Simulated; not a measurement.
# V8O20, r2SCAN: a self-consistent calculation at fixed positions

Program: an electronic-structure code (development build), plane waves with its own PAW datasets. The cell is disordered. It was generated, and needn't be a real material.

## Input

Lengths are in Å, energies in eV and positions fractional. Keys for the starting density, mixing and convergence are left out.

```yaml
crystal:
  lattice:
    - [7.157963, 0.173549, -0.822315]
    - [1.019228, 9.113646, -0.081902]
    - [-0.506272, -0.25827, 6.442564]
  atoms:
    - { symbol: V, position: [0.246319, 0.485535, 0.882209], spin: 2.0 }
    - { symbol: V, position: [0.193389, 0.634706, 0.337609], spin: 2.0 }
    - { symbol: V, position: [0.955675, 0.370881, 0.139985], spin: 2.0 }
    - { symbol: V, position: [0.195921, 0.198519, 0.534143], spin: 2.0 }
    - { symbol: V, position: [0.726619, 0.272724, 0.684325], spin: 2.0 }
    - { symbol: V, position: [0.188241, 0.07535, 0.984497], spin: 2.0 }
    - { symbol: V, position: [0.545891, 0.696253, 0.142559], spin: 2.0 }
    - { symbol: V, position: [0.948061, 0.761087, 0.675413], spin: 2.0 }
    - { symbol: O, position: [0.630526, 0.754502, 0.792169], spin: 0.0 }
    - { symbol: O, position: [0.847214, 0.989945, 0.905983], spin: 0.0 }
    - { symbol: O, position: [0.232566, 0.911389, 0.491791], spin: 0.0 }
    - { symbol: O, position: [0.873523, 0.514472, 0.792315], spin: 0.0 }
    - { symbol: O, position: [0.487398, 0.137461, 0.836385], spin: 0.0 }
    - { symbol: O, position: [0.401963, 0.399784, 0.486713], spin: 0.0 }
    - { symbol: O, position: [0.883902, 0.649196, 0.045282], spin: 0.0 }
    - { symbol: O, position: [0.562624, 0.550577, 0.769944], spin: 0.0 }
    - { symbol: O, position: [0.539413, 0.937495, 0.946949], spin: 0.0 }
    - { symbol: O, position: [0.811374, 0.120509, 0.352986], spin: 0.0 }
    - { symbol: O, position: [0.956079, 0.035709, 0.621189], spin: 0.0 }
    - { symbol: O, position: [0.600591, 0.419286, 0.011863], spin: 0.0 }
    - { symbol: O, position: [0.02035, 0.467588, 0.529024], spin: 0.0 }
    - { symbol: O, position: [0.535178, 0.054213, 0.555969], spin: 0.0 }
    - { symbol: O, position: [0.463055, 0.965214, 0.274514], spin: 0.0 }
    - { symbol: O, position: [0.754591, 0.51588, 0.407226], spin: 0.0 }
    - { symbol: O, position: [0.590775, 0.363016, 0.299917], spin: 0.0 }
    - { symbol: O, position: [0.535857, 0.159384, 0.225703], spin: 0.0 }
    - { symbol: O, position: [0.840719, 0.854851, 0.28953], spin: 0.0 }
    - { symbol: O, position: [0.178728, 0.799915, 0.027223], spin: 0.0 }
kpoints:
  mp_grid: { grid: [3, 2, 3], shift: [0.5, 0.5, 0.5] }
magnetization:
  spin_polarized: true
scf:
  occupations: { method: cold, width: 0.0319 }
hamiltonian:
  pseudopotentials: { kind: paw }
  xc: r2scan
basis:
  ecutwfc: 500
```

## Result

- Free energy: -34634.2161 eV per cell, -1236.9363 eV per atom (its zero depends on the PAW datasets)
- Energy extrapolated to zero smearing: -34634.2168 eV per cell
- Valence electrons: 224
- k-points at the start of the run: 9
- Spin: collinear

Electrons near each atom are the smooth valence density's integral over a sphere (radii in Å: V 1.40, O 0.95). The spheres may overlap, only waves up to 11 Å⁻¹ are summed, and the values aren't ionic charges. The spin moments are the program's own, from other spheres that don't overlap.

| Atom | Electrons | Spin moment, μB |
|---|---|---|
| V 1 | 11.38 | -2.47 |
| V 2 | 11.38 | 2.56 |
| V 3 | 11.40 | -2.34 |
| V 4 | 11.34 | 2.48 |
| V 5 | 11.26 | 2.46 |
| V 6 | 11.34 | 2.56 |
| V 7 | 11.28 | 2.42 |
| V 8 | 11.26 | 2.42 |
| O 9 | 5.25 | 0.09 |
| O 10 | 5.18 | -1.38 |
| O 11 | 5.21 | -1.28 |
| O 12 | 5.30 | 0.77 |
| O 13 | 5.27 | -0.88 |
| O 14 | 5.34 | -0.70 |
| O 15 | 5.30 | -0.53 |
| O 16 | 5.25 | -0.79 |
| O 17 | 5.17 | -1.33 |
| O 18 | 5.21 | -0.08 |
| O 19 | 5.32 | -0.67 |
| O 20 | 5.36 | 0.17 |
| O 21 | 5.39 | 0.28 |
| O 22 | 5.23 | -0.11 |
| O 23 | 5.23 | -0.87 |
| O 24 | 5.31 | 0.28 |
| O 25 | 5.23 | -0.69 |
| O 26 | 5.18 | -0.10 |
| O 27 | 5.18 | -1.34 |
| O 28 | 5.36 | -0.50 |

Long-wave Fourier components of the smooth valence density, as its integral over the cell times exp(-iG·r), in electrons:

| h k l | d, Å | Re | Im |
|---|---|---|---|
| 0 1 0 | 9.082 | -8.83 | -4.10 |
| 1 0 0 | 7.015 | 2.11 | 7.42 |
| 0 0 1 | 6.343 | 3.13 | 4.20 |
| 1 1 0 | 5.928 | -5.78 | 1.18 |
| 0 1 -1 | 5.281 | -8.64 | 11.5 |
| 1 -1 0 | 5.239 | -6.27 | -13.2 |
| 1 0 -1 | 5.214 | -3.87 | -6.25 |
| 0 1 1 | 5.124 | 1.83 | 17.8 |
| 1 1 -1 | 4.778 | 3.93 | -12.5 |
| 0 2 0 | 4.541 | 10.8 | -8.78 |
| 1 0 1 | 4.321 | -14.5 | 9.57 |
| 1 -1 -1 | 4.303 | -4.32 | -8.76 |
| 1 2 0 | 4.054 | -12.8 | -5.27 |
| 1 1 1 | 3.990 | -12.7 | -16.4 |

This state isn't known to be the ground state.
